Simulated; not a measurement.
# AlF2, a composed functional: a self-consistent calculation at fixed positions

Program: an electronic-structure code (development build), plane waves with its own PAW datasets. The system is an isolated atom, molecule or cluster in a periodic box.

## Input

Lengths are in Å, energies in eV and positions fractional. Keys for the starting density, mixing and convergence are left out.

```yaml
crystal:
  lattice:
    - [12.232929, 0.0, 0.0]
    - [0.0, 11.760527, 0.0]
    - [0.0, 0.0, 15.195884]
  atoms:
    - { symbol: Al, position: [0.4984557, 0.49946549, 0.50139375] }
    - { symbol: F, position: [0.524957838, 0.494123862, 0.617583484] }
    - { symbol: F, position: [0.475042162, 0.505876138, 0.382416516] }
kpoints:
  mp_grid: { grid: [1, 1, 1], shift: [0, 0, 0] }
magnetization:
  spin_polarized: true
scf:
  occupations: { method: fermi_dirac }
hamiltonian:
  pseudopotentials: { kind: paw }
  xc:
    exchange: pbe
    correlation: pbe
    exx: [{ coeff: 0.268, omega: 1.083 }, { coeff: 0.126 }]
basis:
  ecutwfc: 420
```

## Result

- Free energy: -2153.4260 eV per cell, -717.8087 eV per atom (its zero depends on the PAW datasets)
- Energy extrapolated to zero smearing: -2153.4260 eV per cell
- Valence electrons: 17
- k-points at the start of the run: 1
- Spin: collinear
- Total spin moment of the cell: about 1.0 μB

Electrons near each atom are the smooth valence density's integral over a sphere (radii in Å: Al 1.40, F 0.96). The spheres may overlap, only waves up to 11 Å⁻¹ are summed, and the values aren't ionic charges. The spin moments are the program's own, from other spheres that don't overlap.

| Atom | Electrons | Spin moment, μB |
|---|---|---|
| Al 1 | 2.40 | 0.10 |
| F 2 | 6.69 | 0.09 |
| F 3 | 6.68 | 0.10 |

Long-wave Fourier components of the smooth valence density, as its integral over the cell times exp(-iG·r), in electrons:

| h k l | d, Å | Re | Im |
|---|---|---|---|
| 0 0 1 | 15.196 | -12.9 | 0.01 |
| 1 0 0 | 12.233 | -16.3 | -0.03 |
| 0 1 0 | 11.761 | -16.5 | -0.01 |
| 1 0 1 | 9.529 | 10.8 | 0.02 |
| 1 0 -1 | 9.529 | 13.9 | 0.04 |
| 0 1 1 | 9.300 | 12.8 | 0.00 |
| 0 1 -1 | 9.300 | 12.1 | 0.02 |
| 1 1 0 | 8.478 | 15.9 | 0.03 |
| 1 -1 0 | 8.478 | 15.8 | 0.02 |
| 0 0 2 | 7.598 | 2.97 | -0.02 |
| 1 1 1 | 7.404 | -10.9 | -0.02 |
| 1 1 -1 | 7.404 | -13.1 | -0.04 |
| 1 -1 1 | 7.404 | -10.1 | -0.01 |
| 1 -1 -1 | 7.404 | -13.7 | -0.03 |

This state isn't known to be the ground state.
